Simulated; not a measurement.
# Nd3Al, PBE with spin-orbit coupling: a self-consistent calculation at fixed positions

Program: an electronic-structure code (development build), plane waves with its own PAW datasets. The cell is a known structure type with other elements put in, at an estimated volume. It was generated, and needn't be a real material.

## Input

Lengths are in Å, energies in eV and positions fractional. Keys for the starting density, mixing and convergence are left out.

```yaml
crystal:
  lattice:
    - [4.70930174, 0.0, 0.0]
    - [0.0, 4.70930174, 0.0]
    - [0.0, 0.0, 4.70930174]
  atoms:
    - { symbol: Nd, position: [0.0, 0.5, 0.5], spin: 3, spin_axis: [0.0, 0.0, 1.0] }
    - { symbol: Nd, position: [0.5, 0.0, 0.5], spin: 3, spin_axis: [0.0, 0.0, 1.0] }
    - { symbol: Nd, position: [0.5, 0.5, 0.0], spin: 3, spin_axis: [0.0, 0.0, 1.0] }
    - { symbol: Al, position: [0.0, 0.0, 0.0] }
kpoints:
  mp_grid: { grid: [4, 4, 4], shift: [0.5, 0.5, 0.5] }
magnetization:
  noncollinear: true
  spin_orbit: true
scf:
  occupations: { method: fermi_dirac }
hamiltonian:
  pseudopotentials: { kind: paw_fr }
  xc: pbe
basis:
  ecutwfc: 420
```

## Result

- Free energy: -22552.6289 eV per cell, -5638.1572 eV per atom (its zero depends on the PAW datasets)
- Energy extrapolated to zero smearing: -22552.4171 eV per cell
- Valence electrons: 45
- k-points at the start of the run: 6
- Spin: spinor wavefunctions
- Total spin moment of the cell: about (0.0, 0.0, 10.9) μB

Electrons near each atom are the smooth valence density's integral over a sphere (radii in Å: Nd 1.40, Al 1.40). The spheres may overlap, only waves up to 11 Å⁻¹ are summed, and the values aren't ionic charges. The spin moments are the program's own, under a smooth weight round each atom that overlaps its neighbours', so an atom can show some of a neighbour's spin and they needn't add up to the total.

| Atom | Electrons | Spin moment (x, y, z), μB |
|---|---|---|
| Nd 1 | 11.72 | 0.00, 0.00, 3.08 |
| Nd 2 | 11.72 | 0.00, 0.00, 3.08 |
| Nd 3 | 11.72 | 0.00, 0.00, 3.08 |
| Al 4 | 2.01 | 0.00, 0.00, -0.04 |

Long-wave Fourier components of the smooth valence density, as its integral over the cell times exp(-iG·r), in electrons:

| h k l | d, Å | Re | Im |
|---|---|---|---|
| 0 0 1 | 4.709 | -8.31 | 0.00 |
| 0 1 0 | 4.709 | -8.32 | 0.00 |
| 1 0 0 | 4.709 | -8.32 | 0.00 |
| 0 1 1 | 3.330 | -6.59 | 0.00 |
| 0 1 -1 | 3.330 | -6.59 | 0.00 |
| 1 0 1 | 3.330 | -6.59 | 0.00 |
| 1 0 -1 | 3.330 | -6.59 | 0.00 |
| 1 1 0 | 3.330 | -6.61 | 0.00 |
| 1 -1 0 | 3.330 | -6.61 | 0.00 |
| 1 1 1 | 2.719 | 17.4 | 0.00 |
| 1 1 -1 | 2.719 | 17.4 | 0.00 |
| 1 -1 1 | 2.719 | 17.4 | 0.00 |
| 1 -1 -1 | 2.719 | 17.4 | 0.00 |
| 0 0 2 | 2.355 | 13.7 | 0.00 |

A later search on this cell and these settings reached a state 12 meV per atom lower, so the state above isn't the ground state. An open f shell has many self-consistent states, and a run often ends in a higher one.
